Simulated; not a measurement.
# Cu4S8, a composed functional +U: a self-consistent calculation at fixed positions

Program: an electronic-structure code (development build), plane waves with its own PAW datasets. The cell matches entry 2101637 of the Crystallography Open Database, at 0.970 times its volume per atom.

## Input

Lengths are in Å, energies in eV and positions fractional. Keys for the starting density, mixing and convergence are left out.

```yaml
crystal:
  lattice:
    - [5.64646155, 0.0, 0.0]
    - [0.0, 5.64547163, 0.0]
    - [0.00098991, 0.0, 5.64646155]
  atoms:
    - { symbol: Cu, position: [0.7475, 0.1, 0.4975] }
    - { symbol: Cu, position: [0.2525, 0.6, 0.5025] }
    - { symbol: Cu, position: [0.2483, 0.103, 0.0019] }
    - { symbol: Cu, position: [0.7517, 0.603, 0.9981] }
    - { symbol: S, position: [0.853, 0.998, 0.106] }
    - { symbol: S, position: [0.147, 0.498, 0.894] }
    - { symbol: S, position: [0.137, 0.993, 0.606] }
    - { symbol: S, position: [0.863, 0.493, 0.394] }
    - { symbol: S, position: [0.644, 0.208, 0.896] }
    - { symbol: S, position: [0.356, 0.708, 0.104] }
    - { symbol: S, position: [0.3471, 0.204, 0.397] }
    - { symbol: S, position: [0.6529, 0.704, 0.603] }
kpoints:
  mp_grid: { grid: [3, 3, 3], shift: [0.0, 0.0, 0.0] }
magnetization:
  spin_polarized: false
scf:
  occupations: { method: fermi_dirac, width: 0.0698 }
  lower_state_search: "off"
hamiltonian:
  pseudopotentials: { kind: paw }
  xc:
    exchange: { pbe: { weight: 1.0, kappa: 1.191, mu: 0.1548 } }
    correlation: pbe
  hubbard:
    projectors: all-electron-ortho-atomic
    sites: [{ species: Cu, l: d, u_eff: 1.93 }]
basis:
  ecutwfc: 420
```

## Result

- Free energy: -33518.3778 eV per cell, -2793.1982 eV per atom (its zero depends on the PAW datasets)
- Energy extrapolated to zero smearing: -33518.3087 eV per cell
- Valence electrons: 124
- k-points at the start of the run: 10
- Spin: not polarised

Electrons near each atom are the smooth valence density's integral over a sphere (radii in Å: Cu 1.40, S 1.32). The spheres may overlap, only waves up to 11 Å⁻¹ are summed, and the values aren't ionic charges.

| Atom | Electrons |
|---|---|
| Cu 1 | 18.77 |
| Cu 2 | 18.77 |
| Cu 3 | 18.76 |
| Cu 4 | 18.76 |
| S 5 | 5.51 |
| S 6 | 5.51 |
| S 7 | 5.50 |
| S 8 | 5.50 |
| S 9 | 5.50 |
| S 10 | 5.50 |
| S 11 | 5.49 |
| S 12 | 5.49 |

Eigenvalues of the Hubbard occupation matrices (for one spin):

- Cu 1 3d: 0.94 0.94 0.98 0.99 0.99
- Cu 2 3d: 0.94 0.94 0.98 0.99 0.99
- Cu 3 3d: 0.94 0.94 0.98 0.99 0.99
- Cu 4 3d: 0.94 0.94 0.98 0.99 0.99

Long-wave Fourier components of the smooth valence density, as the integral over the cell of the density times exp(-iG·r), in electrons:

| h k l | d, Å | Re | Im |
|---|---|---|---|
| 0 0 1 | 5.646 | -0.03 | 0.00 |
| 1 0 0 | 5.646 | 0.42 | 0.00 |
| 1 0 1 | 3.993 | 0.36 | 0.00 |
| 1 0 -1 | 3.992 | 0.28 | 0.00 |
| 0 1 1 | 3.992 | -0.61 | -0.82 |
| 0 1 -1 | 3.992 | 0.61 | 0.82 |
| 1 1 0 | 3.992 | -0.52 | 0.45 |
| 1 -1 0 | 3.992 | 0.52 | 0.45 |
| 1 1 1 | 3.260 | -29.2 | -39.2 |
| 1 -1 1 | 3.260 | 29.2 | -39.2 |
| 1 1 -1 | 3.260 | -28.7 | -39.5 |
| 1 -1 -1 | 3.260 | 28.7 | -39.5 |
| 0 0 2 | 2.823 | 61.1 | 0.00 |
| 2 0 0 | 2.823 | -61.1 | 0.00 |

This state isn't known to be the ground state.
